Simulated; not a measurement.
# TlHo, RPBE: a self-consistent calculation at fixed positions

Program: an electronic-structure code (development build), plane waves with its own PAW datasets. The cell is a known structure type with other elements put in, at an estimated volume. It was generated, and needn't be a real material.

## Input

Lengths are in Å, energies in eV and positions fractional. Keys for the starting density, mixing and convergence are left out.

```yaml
crystal:
  lattice:
    - [0.0, 3.15083394, 3.15083394]
    - [3.15083394, 0.0, 3.15083394]
    - [3.15083394, 3.15083394, 0.0]
  atoms:
    - { symbol: Tl, position: [0.25, 0.25, 0.25] }
    - { symbol: Ho, position: [0.0, 0.0, 0.0] }
kpoints:
  mp_grid: { grid: [5, 5, 5], shift: [0.0, 0.0, 0.0] }
magnetization:
  spin_polarized: false
scf:
  occupations: { method: fermi_dirac }
  lower_state_search: "off"
hamiltonian:
  pseudopotentials: { kind: paw }
  xc: rpbe
basis:
  ecutwfc: 420
```

## Result

- Free energy: -22785.6888 eV per cell, -11392.8444 eV per atom (its zero depends on the PAW datasets)
- Energy extrapolated to zero smearing: -22785.3684 eV per cell
- Valence electrons: 34
- k-points at the start of the run: 10
- Spin: not polarised

Electrons near each atom are the smooth valence density's integral over a sphere (radii in Å: Tl 1.40, Ho 1.40). The spheres may overlap, only waves up to 11 Å⁻¹ are summed, and the values aren't ionic charges.

| Atom | Electrons |
|---|---|
| Tl 1 | 11.62 |
| Ho 2 | 19.17 |

Long-wave Fourier components of the smooth valence density, as its integral over the cell times exp(-iG·r), in electrons:

| h k l | d, Å | Re | Im |
|---|---|---|---|
| 1 1 1 | 3.638 | 15.2 | 8.28 |
| 0 1 0 | 3.638 | 15.2 | -8.28 |
| 1 0 0 | 3.638 | 15.2 | -8.28 |
| 0 0 1 | 3.638 | 15.2 | -8.28 |
| 0 1 1 | 3.151 | 6.84 | 0.00 |
| 1 0 1 | 3.151 | 6.84 | 0.00 |
| 1 1 0 | 3.151 | 6.84 | 0.00 |
| 1 1 2 | 2.228 | 15.3 | 0.00 |
| 1 2 1 | 2.228 | 15.3 | 0.00 |
| 1 -1 0 | 2.228 | 15.3 | 0.00 |
| 2 1 1 | 2.228 | 15.3 | 0.00 |
| 0 1 -1 | 2.228 | 15.3 | 0.00 |
| 1 0 -1 | 2.228 | 15.3 | 0.00 |
| 0 2 1 | 1.900 | 8.86 | 3.33 |

This state isn't known to be the ground state.
